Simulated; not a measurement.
# Ge2H2, r2SCAN: a self-consistent calculation at fixed positions

Program: an electronic-structure code (development build), plane waves with its own PAW datasets. The cell is a known structure type with other elements put in, at an estimated volume. It was generated, and needn't be a real material.

## Input

Lengths are in Å, energies in eV and positions fractional. Keys for the starting density, mixing and convergence are left out.

```yaml
crystal:
  lattice:
    - [3.906684, 0.0, 0.0]
    - [-1.953342, 3.383291, 0.0]
    - [0.0, 0.0, 5.508119]
  atoms:
    - { symbol: Ge, position: [0.3333, 0.6667, 0.075] }
    - { symbol: Ge, position: [0.6667, 0.3333, 0.925] }
    - { symbol: H, position: [0.3333, 0.6667, 0.337963] }
    - { symbol: H, position: [0.6667, 0.3333, 0.662037] }
kpoints:
  mp_grid: { grid: [5, 5, 3], shift: [0.0, 0.0, 0.0] }
magnetization:
  spin_polarized: false
scf:
  occupations: { method: fermi_dirac }
  lower_state_search: "off"
hamiltonian:
  pseudopotentials: { kind: paw }
  xc: r2scan
basis:
  ecutwfc: 500
```

## Result

- Free energy: -8637.0908 eV per cell, -2159.2727 eV per atom (its zero depends on the PAW datasets)
- Energy extrapolated to zero smearing: -8637.0908 eV per cell
- Valence electrons: 30
- k-points at the start of the run: 24
- Spin: not polarised

Electrons near each atom are the smooth valence density's integral over a sphere (radii in Å: Ge 1.40, H 0.66). The spheres may overlap, only waves up to 11 Å⁻¹ are summed, and the values aren't ionic charges.

| Atom | Electrons |
|---|---|
| Ge 1 | 13.43 |
| Ge 2 | 13.43 |
| H 3 | 0.74 |
| H 4 | 0.74 |

Long-wave Fourier components of the smooth valence density, as the integral over the cell of the density times exp(-iG·r), in electrons:

| h k l | d, Å | Re | Im |
|---|---|---|---|
| 0 0 1 | 5.508 | 21.0 | 0.00 |
| 0 1 0 | 3.383 | -11.1 | 0.00 |
| 1 0 0 | 3.383 | -11.1 | 0.00 |
| 1 -1 0 | 3.383 | -11.1 | 0.00 |
| 0 1 1 | 2.883 | 0.32 | 0.00 |
| 0 1 -1 | 2.883 | -16.6 | 0.00 |
| 1 0 1 | 2.883 | -16.6 | 0.00 |
| 1 0 -1 | 2.883 | 0.32 | 0.00 |
| 1 -1 1 | 2.883 | 0.31 | 0.00 |
| 1 -1 -1 | 2.883 | -16.6 | 0.00 |
| 0 0 2 | 2.754 | 10.4 | 0.00 |
| 0 1 2 | 2.136 | 5.73 | 0.00 |
| 0 1 -2 | 2.136 | -14.3 | 0.00 |
| 1 0 2 | 2.136 | -14.3 | 0.00 |

This state isn't known to be the ground state.
